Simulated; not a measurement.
# Tl3Y3Mg3, PBE: a self-consistent calculation at fixed positions

Program: an electronic-structure code (development build), plane waves with its own PAW datasets. The cell is disordered. It was generated, and needn't be a real material.

## Input

Lengths are in Å, energies in eV and positions fractional. Keys for the starting density, mixing and convergence are left out.

```yaml
crystal:
  lattice:
    - [6.416714, -0.058377, 0.450382]
    - [0.474654, 6.155897, 0.735926]
    - [-0.633484, 0.867013, 5.970445]
  atoms:
    - { symbol: Tl, position: [0.978775, 0.132498, 0.343261] }
    - { symbol: Tl, position: [0.017003, 0.586742, 0.155036] }
    - { symbol: "Y", position: [0.752771, 0.927072, 0.771737] }
    - { symbol: "Y", position: [0.289734, 0.715188, 0.746943] }
    - { symbol: "Y", position: [0.541688, 0.885624, 0.272209] }
    - { symbol: Tl, position: [0.899313, 0.51104, 0.605848] }
    - { symbol: Mg, position: [0.220468, 0.218294, 0.903641] }
    - { symbol: Mg, position: [0.682918, 0.323469, 0.985733] }
    - { symbol: Mg, position: [0.519616, 0.366459, 0.488644] }
kpoints:
  mp_grid: { grid: [3, 3, 3], shift: [0.0, 0.0, 0.5] }
magnetization:
  spin_polarized: false
scf:
  occupations: { method: fermi_dirac }
  lower_state_search: "off"
hamiltonian:
  pseudopotentials: { kind: paw }
  xc: pbe
basis:
  ecutwfc: 420
```

## Result

- Free energy: -51648.5035 eV per cell, -5738.7226 eV per atom (its zero depends on the PAW datasets)
- Energy extrapolated to zero smearing: -51648.3747 eV per cell
- Valence electrons: 102
- k-points at the start of the run: 14
- Spin: not polarised

Electrons near each atom are the smooth valence density's integral over a sphere (radii in Å: Tl 1.40, Y 1.40, Mg 1.40). The spheres may overlap, only waves up to 11 Å⁻¹ are summed, and the values aren't ionic charges.

| Atom | Electrons |
|---|---|
| Tl 1 | 11.42 |
| Tl 2 | 11.44 |
| Y 3 | 8.96 |
| Y 4 | 8.88 |
| Y 5 | 8.89 |
| Tl 6 | 11.53 |
| Mg 7 | 8.91 |
| Mg 8 | 9.05 |
| Mg 9 | 8.94 |

Long-wave Fourier components of the smooth valence density, as the integral over the cell of the density times exp(-iG·r), in electrons:

| h k l | d, Å | Re | Im |
|---|---|---|---|
| 1 0 0 | 6.404 | 9.25 | 9.99 |
| 0 1 0 | 5.997 | -8.36 | -6.74 |
| 0 0 1 | 5.864 | -1.34 | 2.69 |
| 0 1 1 | 4.853 | -0.63 | -6.26 |
| 1 1 0 | 4.582 | -4.10 | -0.13 |
| 1 0 -1 | 4.454 | -1.31 | -0.57 |
| 1 0 1 | 4.206 | 3.64 | -9.15 |
| 1 -1 0 | 4.198 | -9.65 | 0.30 |
| 1 1 1 | 3.912 | -9.63 | 4.68 |
| 1 -1 -1 | 3.825 | -7.02 | -4.04 |
| 0 1 -1 | 3.745 | 4.92 | 1.28 |
| 1 1 -1 | 3.369 | -1.74 | 1.40 |
| 2 0 0 | 3.202 | 6.40 | -2.44 |
| 1 -1 1 | 3.111 | -0.86 | 1.38 |

This state isn't known to be the ground state.
